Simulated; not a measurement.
# Cu8BaAs3, a composed functional: a self-consistent calculation at fixed positions

Program: an electronic-structure code (development build), plane waves with its own PAW datasets. The cell is a crystal's, with a point defect. It was generated, and needn't be a real material.

## Input

Lengths are in Å, energies in eV and positions fractional. Keys for the starting density, mixing and convergence are left out.

```yaml
crystal:
  lattice:
    - [-0.132346, 0.010558, 3.917499]
    - [4.924055, -5.04499, 1.770533]
    - [5.240808, 5.229396, -2.119154]
  atoms:
    - { symbol: Cu, position: [0.411892, 0.634542, 0.404931] }
    - { symbol: Cu, position: [0.025784, 0.610274, 0.659566] }
    - { symbol: Cu, position: [0.621476, 0.353344, 0.587952] }
    - { symbol: Cu, position: [0.003466, 0.37926, 0.359815] }
    - { symbol: Cu, position: [0.644004, 0.533541, 0.885267] }
    - { symbol: Cu, position: [0.25916, 0.110289, 0.541099] }
    - { symbol: Cu, position: [0.322097, 0.455015, 0.098744] }
    - { symbol: Cu, position: [0.730947, 0.890848, 0.465244] }
    - { symbol: Ba, position: [0.004593, 0.00708, 0.010095] }
    - { symbol: As, position: [0.451623, 0.800607, 0.668839] }
    - { symbol: As, position: [0.250135, 0.316961, 0.818033] }
    - { symbol: As, position: [0.789999, 0.653379, 0.179427] }
kpoints:
  mp_grid: { grid: [5, 3, 3], shift: [0.5, 0.0, 0.0] }
magnetization:
  spin_polarized: false
scf:
  occupations: { method: gaussian, width: 0.0336 }
  lower_state_search: "off"
hamiltonian:
  pseudopotentials: { kind: paw }
  xc: { exchange: r2scan, correlation: pbesol }
basis:
  ecutwfc: 500
```

## Result

- Free energy: -73673.7080 eV per cell, -6139.4757 eV per atom (its zero depends on the PAW datasets)
- Energy extrapolated to zero smearing: -73673.7075 eV per cell
- Valence electrons: 207
- k-points at the start of the run: 23
- Spin: not polarised

Electrons near each atom are the smooth valence density's integral over a sphere (radii in Å: Cu 1.40, Ba 1.40, As 1.40). The spheres may overlap, only waves up to 11 Å⁻¹ are summed, and the values aren't ionic charges.

| Atom | Electrons |
|---|---|
| Cu 1 | 18.91 |
| Cu 2 | 18.91 |
| Cu 3 | 18.65 |
| Cu 4 | 18.61 |
| Cu 5 | 18.94 |
| Cu 6 | 18.68 |
| Cu 7 | 18.77 |
| Cu 8 | 18.61 |
| Ba 9 | 7.33 |
| As 10 | 14.52 |
| As 11 | 14.42 |
| As 12 | 14.41 |

Long-wave Fourier components of the smooth valence density, as its integral over the cell times exp(-iG·r), in electrons:

| h k l | d, Å | Re | Im |
|---|---|---|---|
| 0 0 1 | 7.355 | -45.5 | 14.4 |
| 0 1 0 | 7.092 | -58.1 | 8.37 |
| 0 1 -1 | 5.140 | -25.0 | -8.53 |
| 0 1 1 | 5.071 | -13.8 | -1.66 |
| 1 0 -1 | 3.735 | -2.32 | 10.5 |
| 0 0 2 | 3.677 | 22.5 | -8.95 |
| 1 0 0 | 3.664 | -16.4 | -6.01 |
| 1 1 -1 | 3.646 | 8.22 | 7.38 |
| 1 1 0 | 3.568 | -20.3 | -10.8 |
| 0 2 0 | 3.546 | 15.0 | 5.79 |
| 0 1 -2 | 3.283 | 17.4 | -3.73 |
| 0 1 2 | 3.247 | 26.5 | -13.6 |
| 0 2 -1 | 3.211 | 19.1 | 4.24 |
| 0 2 1 | 3.177 | 23.4 | -12.3 |

This state isn't known to be the ground state.
